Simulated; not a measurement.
# Ba2Y2Ag2Te6, r2SCAN: a self-consistent calculation at fixed positions

Program: an electronic-structure code (development build), plane waves with its own PAW datasets. The cell is strained, with displaced atoms. It was generated, and needn't be a real material.

## Input

Lengths are in Å, energies in eV and positions fractional. Keys for the starting density, mixing and convergence are left out.

```yaml
crystal:
  lattice:
    - [4.615816, -0.077331, -0.057561]
    - [2.436204, -7.619432, -0.069663]
    - [0.145738, -0.062392, -11.615084]
  atoms:
    - { symbol: Ba, position: [0.755632, 0.491513, 0.749048] }
    - { symbol: Ba, position: [0.249937, 0.50367, 0.250646] }
    - { symbol: "Y", position: [0.008234, 0.995644, 0.004994] }
    - { symbol: "Y", position: [0.00713, 0.996733, 0.503501] }
    - { symbol: Ag, position: [0.463885, 0.057556, 0.748723] }
    - { symbol: Ag, position: [0.52496, 0.941098, 0.246902] }
    - { symbol: Te, position: [0.362933, 0.276091, 0.947492] }
    - { symbol: Te, position: [0.630309, 0.723256, 0.453149] }
    - { symbol: Te, position: [0.6299, 0.721936, 0.052254] }
    - { symbol: Te, position: [0.357438, 0.277966, 0.552093] }
    - { symbol: Te, position: [0.077339, 0.836817, 0.750382] }
    - { symbol: Te, position: [0.922825, 0.159579, 0.255478] }
kpoints:
  mp_grid: { grid: [4, 3, 2], shift: [0.5, 0.0, 0.5] }
magnetization:
  spin_polarized: false
scf:
  occupations: { method: fermi_dirac }
  lower_state_search: "off"
hamiltonian:
  pseudopotentials: { kind: paw }
  xc: r2scan
basis:
  ecutwfc: 500
```

## Result

- Free energy: -76842.9866 eV per cell, -6403.5822 eV per atom (its zero depends on the PAW datasets)
- Energy extrapolated to zero smearing: -76842.9866 eV per cell
- Valence electrons: 176
- k-points at the start of the run: 12
- Spin: not polarised

Electrons near each atom are the smooth valence density's integral over a sphere (radii in Å: Ba 1.40, Y 1.40, Ag 1.40, Te 1.40). The spheres may overlap, only waves up to 11 Å⁻¹ are summed, and the values aren't ionic charges.

| Atom | Electrons |
|---|---|
| Ba 1 | 7.30 |
| Ba 2 | 7.30 |
| Y 3 | 8.65 |
| Y 4 | 8.67 |
| Ag 5 | 18.04 |
| Ag 6 | 18.04 |
| Te 7 | 14.18 |
| Te 8 | 14.19 |
| Te 9 | 14.19 |
| Te 10 | 14.19 |
| Te 11 | 14.23 |
| Te 12 | 14.24 |

Long-wave Fourier components of the smooth valence density, as its integral over the cell times exp(-iG·r), in electrons:

| h k l | d, Å | Re | Im |
|---|---|---|---|
| 0 0 1 | 11.612 | -0.56 | 0.44 |
| 0 1 0 | 7.577 | 41.1 | 0.49 |
| 0 1 1 | 6.375 | 6.53 | 0.13 |
| 0 1 -1 | 6.316 | -6.36 | 0.82 |
| 0 0 2 | 5.806 | -14.1 | -1.56 |
| 0 1 2 | 4.631 | -21.3 | -0.11 |
| 0 1 -2 | 4.586 | -24.4 | 1.55 |
| 1 1 0 | 4.455 | -25.5 | -2.33 |
| 1 0 0 | 4.372 | -26.6 | -2.78 |
| 1 1 1 | 4.197 | -18.5 | -0.70 |
| 1 1 -1 | 4.122 | 18.2 | 1.38 |
| 1 0 1 | 4.120 | 16.8 | 0.36 |
| 1 0 -1 | 4.064 | -18.2 | -0.46 |
| 0 0 3 | 3.871 | -0.30 | 0.42 |

This state isn't known to be the ground state.
